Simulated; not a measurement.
# CH4, a composed functional: a self-consistent calculation at fixed positions

Program: an electronic-structure code (development build), plane waves with its own PAW datasets. The system is an isolated atom, molecule or cluster in a periodic box.

## Input

Lengths are in Å, energies in eV and positions fractional. Keys for the starting density, mixing and convergence are left out.

```yaml
crystal:
  lattice:
    - [13.581912, 0.0, 0.0]
    - [0.0, 13.287702, 0.0]
    - [0.0, 0.0, 13.341293]
  atoms:
    - { symbol: C, position: [0.484001847, 0.503581398, 0.509616821] }
    - { symbol: H, position: [0.466630219, 0.487864146, 0.44271069] }
    - { symbol: H, position: [0.486815878, 0.444496172, 0.55728931] }
    - { symbol: H, position: [0.434867557, 0.555503828, 0.534597084] }
    - { symbol: H, position: [0.565132443, 0.525285439, 0.511331881] }
kpoints:
  mp_grid: { grid: [1, 1, 1], shift: [0.0, 0.0, 0.0] }
magnetization:
  spin_polarized: false
scf:
  occupations: { method: fixed }
  lower_state_search: "off"
hamiltonian:
  pseudopotentials: { kind: paw }
  xc: { exchange: r2scan, correlation: pbesol }
basis:
  ecutwfc: 500
```

## Result

- Free energy: -317.7255 eV per cell, -63.5451 eV per atom (its zero depends on the PAW datasets)
- Valence electrons: 8
- k-points at the start of the run: 1
- Spin: not polarised

Electrons near each atom are the smooth valence density's integral over a sphere (radii in Å: C 1.06, H 0.66). The spheres may overlap, only waves up to 11 Å⁻¹ are summed, and the values aren't ionic charges.

| Atom | Electrons |
|---|---|
| C 1 | 4.91 |
| H 2 | 1.09 |
| H 3 | 0.99 |
| H 4 | 0.98 |
| H 5 | 0.82 |

Long-wave Fourier components of the smooth valence density, as its integral over the cell times exp(-iG·r), in electrons:

| h k l | d, Å | Re | Im |
|---|---|---|---|
| 1 0 0 | 13.582 | -7.62 | -0.67 |
| 0 0 1 | 13.341 | -7.66 | 0.52 |
| 0 1 0 | 13.288 | -7.68 | 0.17 |
| 1 0 1 | 9.518 | 7.34 | 0.14 |
| 1 0 -1 | 9.518 | 7.26 | 1.12 |
| 1 1 0 | 9.498 | 7.34 | 0.50 |
| 1 -1 0 | 9.498 | 7.29 | 0.77 |
| 0 1 1 | 9.415 | 7.35 | -0.66 |
| 0 1 -1 | 9.415 | 7.35 | 0.29 |
| 1 1 1 | 7.737 | -7.07 | 0.01 |
| 1 1 -1 | 7.737 | -7.00 | -0.91 |
| 1 -1 1 | 7.737 | -7.02 | -0.32 |
| 1 -1 -1 | 7.737 | -6.96 | -1.18 |
| 2 0 0 | 6.791 | 6.60 | 1.24 |

This state isn't known to be the ground state.
